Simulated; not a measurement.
# Gd2V2O8, PBE: a self-consistent calculation at fixed positions

Program: an electronic-structure code (development build), plane waves with its own PAW datasets. The cell is strained, with displaced atoms. It was generated, and needn't be a real material.

## Input

Lengths are in Å, energies in eV and positions fractional. Keys for the starting density, mixing and convergence are left out.

```yaml
crystal:
  lattice:
    - [-3.57251295, 3.57056929, 3.13554734]
    - [3.57037586, -3.55626325, 3.11691286]
    - [3.55273603, 3.53648633, -3.11933475]
  atoms:
    - { symbol: Gd, position: [0.98745839, 0.98902022, 0.98976366] }
    - { symbol: Gd, position: [0.74601542, 0.24261777, 0.49431627] }
    - { symbol: V, position: [0.49474238, 0.49297126, 0.9915214] }
    - { symbol: V, position: [0.24778663, 0.74275448, 0.49922193] }
    - { symbol: O, position: [0.50175303, 0.33714724, 0.1575167] }
    - { symbol: O, position: [0.10460513, 0.45362378, 0.34905041] }
    - { symbol: O, position: [0.20410637, 0.35869995, 0.84551641] }
    - { symbol: O, position: [0.09808793, 0.74597783, 0.65462312] }
    - { symbol: O, position: [0.24317768, 0.90290119, 0.341009] }
    - { symbol: O, position: [0.64182765, 0.48414595, 0.83766268] }
    - { symbol: O, position: [0.54335223, 0.88037929, 0.6484417] }
    - { symbol: O, position: [0.65803216, 0.80477114, 0.14997836] }
kpoints:
  mp_grid: { grid: [4, 4, 4], shift: [0.5, 0.5, 0.0] }
magnetization:
  spin_polarized: false
scf:
  occupations: { method: fermi_dirac }
  lower_state_search: "off"
hamiltonian:
  pseudopotentials: { kind: paw }
  xc: pbe
basis:
  ecutwfc: 420
```

## Result

- Free energy: -29009.0510 eV per cell, -2417.4209 eV per atom (its zero depends on the PAW datasets)
- Energy extrapolated to zero smearing: -29008.1922 eV per cell
- Valence electrons: 110
- k-points at the start of the run: 32
- Spin: not polarised

Electrons near each atom are the smooth valence density's integral over a sphere (radii in Å: Gd 1.40, V 1.40, O 0.95). The spheres may overlap, only waves up to 11 Å⁻¹ are summed, and the values aren't ionic charges.

| Atom | Electrons |
|---|---|
| Gd 1 | 15.68 |
| Gd 2 | 15.68 |
| V 3 | 19.93 |
| V 4 | 20.42 |
| O 5 | 5.98 |
| O 6 | 6.36 |
| O 7 | 6.31 |
| O 8 | 6.15 |
| O 9 | 6.01 |
| O 10 | 6.18 |
| O 11 | 6.25 |
| O 12 | 6.09 |

Long-wave Fourier components of the smooth valence density, as its integral over the cell times exp(-iG·r), in electrons:

| h k l | d, Å | Re | Im |
|---|---|---|---|
| 1 -1 0 | 5.045 | -0.06 | 0.28 |
| 0 0 1 | 5.017 | -0.37 | 0.90 |
| 1 0 0 | 4.705 | -3.44 | -2.70 |
| 1 0 -1 | 4.700 | -3.10 | 3.70 |
| 0 1 0 | 4.697 | -3.18 | 3.58 |
| 0 1 -1 | 4.684 | -1.31 | -1.69 |
| 1 -1 -1 | 3.562 | 55.2 | -2.61 |
| 1 -1 1 | 3.554 | 54.0 | 1.08 |
| 1 1 -1 | 3.126 | -0.60 | 0.40 |
| 2 -1 -1 | 2.845 | -5.80 | -4.77 |
| 2 -1 0 | 2.844 | -5.53 | 6.63 |
| 1 -2 0 | 2.839 | -3.37 | 5.09 |
| 1 -2 1 | 2.834 | -6.66 | -5.75 |
| 0 1 1 | 2.834 | -5.53 | -6.49 |

This state isn't known to be the ground state.
